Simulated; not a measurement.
# O6CdV2, PBE: a self-consistent calculation at fixed positions

Program: an electronic-structure code (development build), plane waves with its own PAW datasets. The cell matches entry 1527174 of the Crystallography Open Database, at 1.038 times its volume per atom.

## Input

Lengths are in Å, energies in eV and positions fractional. Keys for the starting density, mixing and convergence are left out.

```yaml
crystal:
  lattice:
    - [0.0, 3.612089, 0.0]
    - [4.737324, -1.806045, 0.0]
    - [2.64706, 0.0, -6.55171]
  atoms:
    - { symbol: O, position: [0.306, 0.612, 0.5623] }
    - { symbol: O, position: [0.694, 0.388, 0.4377] }
    - { symbol: Cd, position: [0.0, 0.0, 0.0] }
    - { symbol: V, position: [0.188, 0.376, 0.3603] }
    - { symbol: V, position: [0.812, 0.624, 0.6397] }
    - { symbol: O, position: [0.331, 0.662, 0.1265] }
    - { symbol: O, position: [0.669, 0.338, 0.8735] }
    - { symbol: O, position: [0.027, 0.054, 0.3024] }
    - { symbol: O, position: [0.973, 0.946, 0.6976] }
kpoints:
  mp_grid: { grid: [5, 4, 3], shift: [0.5, 0.5, 0.0] }
magnetization:
  spin_polarized: false
scf:
  occupations: { method: fermi_dirac }
  lower_state_search: "off"
hamiltonian:
  pseudopotentials: { kind: paw }
  xc: pbe
basis:
  ecutwfc: 420
```

## Result

- Free energy: -17487.7534 eV per cell, -1943.0837 eV per atom (its zero depends on the PAW datasets)
- Energy extrapolated to zero smearing: -17487.7533 eV per cell
- Valence electrons: 82
- k-points at the start of the run: 30
- Spin: not polarised

Electrons near each atom are the smooth valence density's integral over a sphere (radii in Å: O 0.95, Cd 1.40, V 1.40). The spheres may overlap, only waves up to 11 Å⁻¹ are summed, and the values aren't ionic charges.

| Atom | Electrons |
|---|---|
| O 1 | 5.73 |
| O 2 | 5.73 |
| Cd 3 | 18.59 |
| V 4 | 13.95 |
| V 5 | 13.95 |
| O 6 | 5.67 |
| O 7 | 5.67 |
| O 8 | 5.65 |
| O 9 | 5.65 |

Long-wave Fourier components of the smooth valence density, as its integral over the cell times exp(-iG·r), in electrons:

| h k l | d, Å | Re | Im |
|---|---|---|---|
| 0 0 1 | 6.552 | -2.81 | 0.00 |
| 0 1 1 | 4.513 | 15.3 | 0.00 |
| 0 1 0 | 4.392 | -1.71 | 0.00 |
| 1 0 0 | 3.341 | 22.3 | 0.00 |
| 1 -1 0 | 3.341 | 22.3 | 0.00 |
| 0 1 2 | 3.280 | 30.5 | 0.00 |
| 0 0 2 | 3.276 | 9.93 | 0.00 |
| 1 0 1 | 3.164 | -9.24 | 0.00 |
| 1 -1 -1 | 3.164 | -9.24 | 0.00 |
| 0 1 -1 | 3.144 | 30.4 | 0.00 |
| 1 0 -1 | 2.818 | 21.0 | 0.00 |
| 1 -1 1 | 2.818 | 21.0 | 0.00 |
| 1 0 2 | 2.526 | 4.63 | 0.00 |
| 1 -1 -2 | 2.526 | 4.63 | 0.00 |

This state isn't known to be the ground state.
